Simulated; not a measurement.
# V4O12B4, PBE +U: a self-consistent calculation at fixed positions

Program: an electronic-structure code (development build), plane waves with its own PAW datasets. The cell is a known structure type with other elements put in, then strained and with its atoms displaced. It was generated, and needn't be a real material.

## Input

Lengths are in Å, energies in eV and positions fractional. Keys for the starting density, mixing and convergence are left out.

```yaml
crystal:
  lattice:
    - [7.069781, 4.108277, -0.075789]
    - [-2.362634, 4.118739, 0.098286]
    - [-0.087259, -2.678487, 4.755801]
  atoms:
    - { symbol: V, position: [0.008067, 0.009272, 0.994684], spin: 2.0 }
    - { symbol: V, position: [0.49791, 0.492416, 0.997677], spin: 2.0 }
    - { symbol: V, position: [0.250474, 0.747855, 0.523296], spin: 2.0 }
    - { symbol: V, position: [0.757232, 0.248924, 0.505388], spin: 2.0 }
    - { symbol: O, position: [0.471765, 0.705775, 0.737835] }
    - { symbol: O, position: [0.967911, 0.214841, 0.737906] }
    - { symbol: O, position: [0.276235, 0.237845, 0.76129] }
    - { symbol: O, position: [0.775054, 0.725546, 0.747531] }
    - { symbol: O, position: [0.118521, 0.682473, 0.764995] }
    - { symbol: O, position: [0.631226, 0.160705, 0.75247] }
    - { symbol: O, position: [0.017256, 0.784272, 0.25996] }
    - { symbol: O, position: [0.518023, 0.25426, 0.243364] }
    - { symbol: O, position: [0.214968, 0.269302, 0.235916] }
    - { symbol: O, position: [0.726794, 0.790449, 0.262832] }
    - { symbol: O, position: [0.371485, 0.818522, 0.240867] }
    - { symbol: O, position: [0.887929, 0.333639, 0.261477] }
    - { symbol: B, position: [0.127206, 0.369493, 0.740244] }
    - { symbol: B, position: [0.618567, 0.89037, 0.743109] }
    - { symbol: B, position: [0.388991, 0.131895, 0.259606] }
    - { symbol: B, position: [0.876215, 0.634066, 0.257009] }
kpoints:
  mp_grid: { grid: [3, 4, 4], shift: [0.5, 0.5, 0.0] }
magnetization:
  spin_polarized: true
scf:
  occupations: { method: fermi_dirac, width: 0.0172 }
hamiltonian:
  pseudopotentials: { kind: paw }
  xc: pbe
  hubbard:
    sites: [{ species: V, l: d, u_eff: 5.04 }]
    projectors: all-electron-ortho-atomic
basis:
  ecutwfc: 420
```

## Result

- Free energy: -19086.0553 eV per cell, -954.3028 eV per atom (its zero depends on the PAW datasets)
- Energy extrapolated to zero smearing: -19086.0553 eV per cell
- Valence electrons: 136
- k-points at the start of the run: 24
- Spin: collinear
- Total spin moment of the cell: about 8.0 μB

Electrons near each atom are the smooth valence density's integral over a sphere (radii in Å: V 1.40, O 0.95, B 1.15). The spheres may overlap, only waves up to 11 Å⁻¹ are summed, and the values aren't ionic charges. The spin moments are the program's own, from other spheres that don't overlap.

| Atom | Electrons | Spin moment, μB |
|---|---|---|
| V 1 | 12.63 | 1.51 |
| V 2 | 12.32 | 1.59 |
| V 3 | 12.28 | 1.56 |
| V 4 | 12.51 | 1.52 |
| O 5 | 5.88 | -0.02 |
| O 6 | 5.90 | -0.02 |
| O 7 | 5.93 | -0.01 |
| O 8 | 5.81 | -0.03 |
| O 9 | 5.90 | -0.02 |
| O 10 | 6.01 | -0.01 |
| O 11 | 5.93 | -0.02 |
| O 12 | 6.05 | -0.01 |
| O 13 | 5.81 | -0.03 |
| O 14 | 5.87 | -0.02 |
| O 15 | 5.83 | -0.03 |
| O 16 | 5.86 | -0.02 |
| B 17 | 4.67 | 0.01 |
| B 18 | 5.04 | 0.01 |
| B 19 | 5.06 | 0.01 |
| B 20 | 4.99 | 0.01 |

Long-wave Fourier components of the smooth valence density, as the integral over the cell of the density times exp(-iG·r), in electrons:

| h k l | d, Å | Re | Im |
|---|---|---|---|
| 1 0 0 | 7.824 | 1.44 | -0.54 |
| 0 0 1 | 4.788 | -0.36 | 2.25 |
| 1 0 -1 | 4.744 | -1.62 | -2.47 |
| 0 1 0 | 4.325 | 1.30 | -0.93 |
| 0 1 -1 | 4.182 | 1.20 | -0.78 |
| 1 -1 0 | 3.985 | 0.55 | 1.80 |
| 1 1 -1 | 3.928 | 0.46 | -3.29 |
| 2 0 0 | 3.912 | 1.21 | 1.34 |
| 1 0 1 | 3.641 | -0.56 | -2.91 |
| 1 1 0 | 3.613 | 22.8 | 0.81 |
| 2 0 -1 | 3.582 | 22.0 | 0.27 |
| 1 -1 1 | 3.488 | 22.6 | -2.35 |
| 2 1 -1 | 3.084 | -0.49 | -2.39 |
| 2 -1 0 | 3.084 | -0.40 | -1.17 |

This state isn't known to be the ground state.
